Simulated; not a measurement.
# TmO3Co, HSE06: a self-consistent calculation at fixed positions

Program: an electronic-structure code (development build), plane waves with its own PAW datasets. The cell is a known structure type with other elements put in, at an estimated volume. It was generated, and needn't be a real material.

## Input

Lengths are in Å, energies in eV and positions fractional. Keys for the starting density, mixing and convergence are left out.

```yaml
crystal:
  lattice:
    - [3.701817, 0.0, 0.0]
    - [0.0, 3.701817, 0.0]
    - [0.0, 0.0, 3.701817]
  atoms:
    - { symbol: Tm, position: [0.0, 0.0, 0.0], spin: 2.0 }
    - { symbol: O, position: [0.5, 0.5, 0.0] }
    - { symbol: O, position: [0.0, 0.5, 0.5] }
    - { symbol: O, position: [0.5, 0.0, 0.5] }
    - { symbol: Co, position: [0.5, 0.5, 0.5], spin: 3.0 }
kpoints:
  mp_grid: { grid: [5, 5, 5], shift: [0, 0, 0] }
magnetization:
  spin_polarized: true
scf:
  occupations: { method: fermi_dirac }
hamiltonian:
  pseudopotentials: { kind: paw }
  xc: hse06
basis:
  ecutwfc: 420
```

## Result

- Free energy: -19739.9672 eV per cell, -3947.9934 eV per atom (its zero depends on the PAW datasets)
- Energy extrapolated to zero smearing: -19739.9672 eV per cell
- Valence electrons: 58
- k-points at the start of the run: 10
- Spin: collinear
- Total spin moment of the cell: about 2.0 μB

Electrons near each atom are the smooth valence density's integral over a sphere (radii in Å: Tm 1.40, O 0.95, Co 1.39). The spheres may overlap, only waves up to 11 Å⁻¹ are summed, and the values aren't ionic charges. The spin moments are the program's own, from other spheres that don't overlap.

| Atom | Electrons | Spin moment, μB |
|---|---|---|
| Tm 1 | 20.53 | 1.98 |
| O 2 | 5.80 | 0.00 |
| O 3 | 5.80 | 0.00 |
| O 4 | 5.80 | 0.01 |
| Co 5 | 18.60 | 0.00 |

Long-wave Fourier components of the smooth valence density, as its integral over the cell times exp(-iG·r), in electrons:

| h k l | d, Å | Re | Im |
|---|---|---|---|
| 0 0 1 | 3.702 | -1.37 | 0.00 |
| 0 1 0 | 3.702 | -1.37 | 0.00 |
| 1 0 0 | 3.702 | -1.37 | 0.00 |
| 0 1 1 | 2.618 | 21.7 | 0.00 |
| 0 1 -1 | 2.618 | 21.7 | 0.00 |
| 1 0 1 | 2.618 | 21.6 | 0.00 |
| 1 0 -1 | 2.618 | 21.6 | 0.00 |
| 1 1 0 | 2.618 | 21.7 | 0.00 |
| 1 -1 0 | 2.618 | 21.7 | 0.00 |
| 1 1 1 | 2.137 | 12.1 | 0.00 |
| 1 1 -1 | 2.137 | 12.1 | 0.00 |
| 1 -1 1 | 2.137 | 12.1 | 0.00 |
| 1 -1 -1 | 2.137 | 12.1 | 0.00 |
| 0 0 2 | 1.851 | 27.5 | 0.00 |

This state isn't known to be the ground state. A hybrid can settle in a wrong state on a partly filled d or f shell, so these values are doubtful.
